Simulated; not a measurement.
# Re2B2, PBE: a self-consistent calculation at fixed positions

Program: an electronic-structure code (development build), plane waves with its own PAW datasets. The cell is disordered. It was generated, and needn't be a real material.

## Input

Lengths are in Å, energies in eV and positions fractional. Keys for the starting density, mixing and convergence are left out.

```yaml
crystal:
  lattice:
    - [3.61836, -0.63734, -0.203329]
    - [0.45241, 3.572629, 0.467202]
    - [0.344476, -0.09505, 4.295832]
  atoms:
    - { symbol: Re, position: [0.739148, 0.864605, 0.153263] }
    - { symbol: Re, position: [0.289954, 0.366528, 0.880769] }
    - { symbol: B, position: [0.030232, 0.361173, 0.388503] }
    - { symbol: B, position: [0.063612, 0.879979, 0.609911] }
kpoints:
  mp_grid: { grid: [5, 5, 4], shift: [0.5, 0.0, 0.5] }
magnetization:
  spin_polarized: false
scf:
  occupations: { method: fermi_dirac }
  lower_state_search: "off"
hamiltonian:
  pseudopotentials: { kind: paw }
  xc: pbe
basis:
  ecutwfc: 420
```

## Result

- Free energy: -22044.0464 eV per cell, -5511.0116 eV per atom (its zero depends on the PAW datasets)
- Energy extrapolated to zero smearing: -22043.9844 eV per cell
- Valence electrons: 36
- k-points at the start of the run: 50
- Spin: not polarised

Electrons near each atom are the smooth valence density's integral over a sphere (radii in Å: Re 1.40, B 1.15). The spheres may overlap, only waves up to 11 Å⁻¹ are summed, and the values aren't ionic charges.

| Atom | Electrons |
|---|---|
| Re 1 | 13.51 |
| Re 2 | 13.57 |
| B 3 | 2.77 |
| B 4 | 2.73 |

Long-wave Fourier components of the smooth valence density, as its integral over the cell times exp(-iG·r), in electrons:

| h k l | d, Å | Re | Im |
|---|---|---|---|
| 0 0 1 | 4.279 | 11.2 | -1.54 |
| 1 0 0 | 3.672 | 0.30 | -0.73 |
| 0 1 0 | 3.600 | 0.07 | -0.08 |
| 0 1 1 | 2.931 | 6.71 | -7.61 |
| 1 0 1 | 2.835 | 8.09 | -1.50 |
| 1 0 -1 | 2.741 | -14.3 | 0.36 |
| 1 -1 0 | 2.650 | 11.2 | 8.27 |
| 0 1 -1 | 2.607 | -7.60 | 5.19 |
| 1 1 0 | 2.499 | -8.67 | 9.13 |
| 1 -1 -1 | 2.318 | 3.82 | 3.88 |
| 1 1 1 | 2.264 | -5.64 | 7.72 |
| 1 -1 1 | 2.192 | 7.64 | 4.38 |
| 0 0 2 | 2.139 | -1.10 | 0.25 |
| 1 1 -1 | 2.065 | -3.57 | 2.81 |

This state isn't known to be the ground state.
